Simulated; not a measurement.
# Tl2Cd2Br2S4, a composed functional: a self-consistent calculation at fixed positions

Program: an electronic-structure code (development build), plane waves with its own PAW datasets. The cell is a known structure type with other elements put in, then strained and with its atoms displaced. It was generated, and needn't be a real material.

## Input

Lengths are in Å, energies in eV and positions fractional. Keys for the starting density, mixing and convergence are left out.

```yaml
crystal:
  lattice:
    - [0.01186, 4.10668, -0.043134]
    - [6.352031, -2.034158, -0.03511]
    - [0.259071, 0.103552, -9.37627]
  atoms:
    - { symbol: Tl, position: [0.248165, 0.576023, 0.314889] }
    - { symbol: Tl, position: [0.708792, 0.417387, 0.671039] }
    - { symbol: Cd, position: [0.994286, 0.934599, 0.485307] }
    - { symbol: Cd, position: [0.938641, 0.012539, 0.969276] }
    - { symbol: Br, position: [0.619962, 0.250434, 0.058152] }
    - { symbol: Br, position: [0.298174, 0.687581, 0.907797] }
    - { symbol: S, position: [0.874383, 0.81427, 0.218006] }
    - { symbol: S, position: [0.04867, 0.180117, 0.747517] }
    - { symbol: S, position: [0.286036, 0.726409, 0.525118] }
    - { symbol: S, position: [0.664066, 0.297398, 0.428293] }
kpoints:
  mp_grid: { grid: [5, 3, 2], shift: [0.0, 0.0, 0.5] }
magnetization:
  spin_polarized: false
scf:
  occupations: { method: fermi_dirac }
  lower_state_search: "off"
hamiltonian:
  pseudopotentials: { kind: paw }
  xc: { exchange: r2scan, correlation: pbesol }
basis:
  ecutwfc: 500
```

## Result

- Free energy: -48734.4334 eV per cell, -4873.4433 eV per atom (its zero depends on the PAW datasets)
- Energy extrapolated to zero smearing: -48734.4288 eV per cell
- Valence electrons: 104
- k-points at the start of the run: 15
- Spin: not polarised

Electrons near each atom are the smooth valence density's integral over a sphere (radii in Å: Tl 1.40, Cd 1.40, Br 1.40, S 1.32). The spheres may overlap, only waves up to 11 Å⁻¹ are summed, and the values aren't ionic charges.

| Atom | Electrons |
|---|---|
| Tl 1 | 11.33 |
| Tl 2 | 11.19 |
| Cd 3 | 18.85 |
| Cd 4 | 18.77 |
| Br 5 | 6.18 |
| Br 6 | 6.07 |
| S 7 | 5.28 |
| S 8 | 5.41 |
| S 9 | 5.80 |
| S 10 | 5.31 |

Long-wave Fourier components of the smooth valence density, as its integral over the cell times exp(-iG·r), in electrons:

| h k l | d, Å | Re | Im |
|---|---|---|---|
| 0 0 1 | 9.372 | -8.66 | 1.20 |
| 0 1 0 | 6.354 | 14.8 | 5.18 |
| 0 1 1 | 5.351 | 20.3 | -6.19 |
| 0 1 -1 | 5.172 | -1.33 | -9.96 |
| 0 0 2 | 4.686 | 24.0 | 9.73 |
| 1 0 0 | 3.913 | 26.8 | 6.00 |
| 1 -1 0 | 3.901 | 15.8 | 0.12 |
| 0 1 2 | 3.839 | 24.1 | 10.7 |
| 0 1 -2 | 3.707 | 39.9 | -1.83 |
| 1 0 1 | 3.652 | -8.29 | 6.39 |
| 1 -1 1 | 3.613 | 6.86 | 15.0 |
| 1 -1 -1 | 3.590 | -1.43 | 11.1 |
| 1 0 -1 | 3.571 | 5.92 | 3.73 |
| 0 2 0 | 3.177 | 16.6 | 6.71 |

This state isn't known to be the ground state.
